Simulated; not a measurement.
# Rb2O6Pt, a composed functional: a self-consistent calculation at fixed positions

Program: an electronic-structure code (development build), plane waves with its own PAW datasets. The cell is a known structure type with other elements put in, then strained and with its atoms displaced. It was generated, and needn't be a real material.

## Input

Lengths are in Å, energies in eV and positions fractional. Keys for the starting density, mixing and convergence are left out.

```yaml
crystal:
  lattice:
    - [-0.253144, 4.203535, 4.03423]
    - [4.079713, -0.227554, 4.008641]
    - [4.180391, 4.278624, -0.328232]
  atoms:
    - { symbol: Rb, position: [0.248097, 0.342864, 0.235479] }
    - { symbol: Rb, position: [0.755293, 0.769086, 0.729018] }
    - { symbol: O, position: [0.232091, 0.269161, 0.761598] }
    - { symbol: O, position: [0.744339, 0.776988, 0.255989] }
    - { symbol: O, position: [0.812746, 0.27766, 0.196289] }
    - { symbol: O, position: [0.217126, 0.717432, 0.801429] }
    - { symbol: O, position: [0.271682, 0.713924, 0.23163] }
    - { symbol: O, position: [0.787155, 0.244911, 0.782279] }
    - { symbol: Pt, position: [0.995837, 0.028211, 0.959557] }
kpoints:
  mp_grid: { grid: [4, 4, 4], shift: [0.0, 0.5, 0.0] }
magnetization:
  spin_polarized: false
scf:
  occupations: { method: fermi_dirac }
  lower_state_search: "off"
hamiltonian:
  pseudopotentials: { kind: paw }
  xc: { exchange: b88, correlation: vwn5 }
basis:
  ecutwfc: 420
```

## Result

- Free energy: -22745.1302 eV per cell, -2527.2367 eV per atom (its zero depends on the PAW datasets)
- Energy extrapolated to zero smearing: -22744.9023 eV per cell
- Valence electrons: 72
- k-points at the start of the run: 32
- Spin: not polarised

Electrons near each atom are the smooth valence density's integral over a sphere (radii in Å: Rb 1.40, O 0.95, Pt 1.40). The spheres may overlap, only waves up to 11 Å⁻¹ are summed, and the values aren't ionic charges.

| Atom | Electrons |
|---|---|
| Rb 1 | 7.60 |
| Rb 2 | 7.50 |
| O 3 | 5.43 |
| O 4 | 5.35 |
| O 5 | 5.40 |
| O 6 | 5.42 |
| O 7 | 5.37 |
| O 8 | 5.72 |
| Pt 9 | 17.53 |

Long-wave Fourier components of the smooth valence density, as its integral over the cell times exp(-iG·r), in electrons:

| h k l | d, Å | Re | Im |
|---|---|---|---|
| 0 0 1 | 5.118 | 19.2 | 3.47 |
| 1 0 0 | 4.997 | 18.7 | -0.03 |
| 0 1 0 | 4.947 | 8.40 | -1.65 |
| 1 1 1 | 4.610 | 18.4 | 0.42 |
| 1 0 1 | 4.344 | 12.0 | 4.11 |
| 0 1 1 | 4.243 | 12.1 | 2.30 |
| 1 1 0 | 4.166 | 11.4 | 1.48 |
| 0 1 -1 | 3.123 | 7.61 | -9.10 |
| 1 0 -1 | 3.109 | 11.9 | -5.19 |
| 1 -1 0 | 3.098 | 9.90 | 10.7 |
| 1 1 2 | 2.976 | 9.92 | 2.68 |
| 2 1 1 | 2.903 | 8.96 | 0.76 |
| 1 2 1 | 2.853 | 7.54 | -1.72 |
| 1 -1 1 | 2.667 | 7.40 | 5.37 |

This state isn't known to be the ground state.
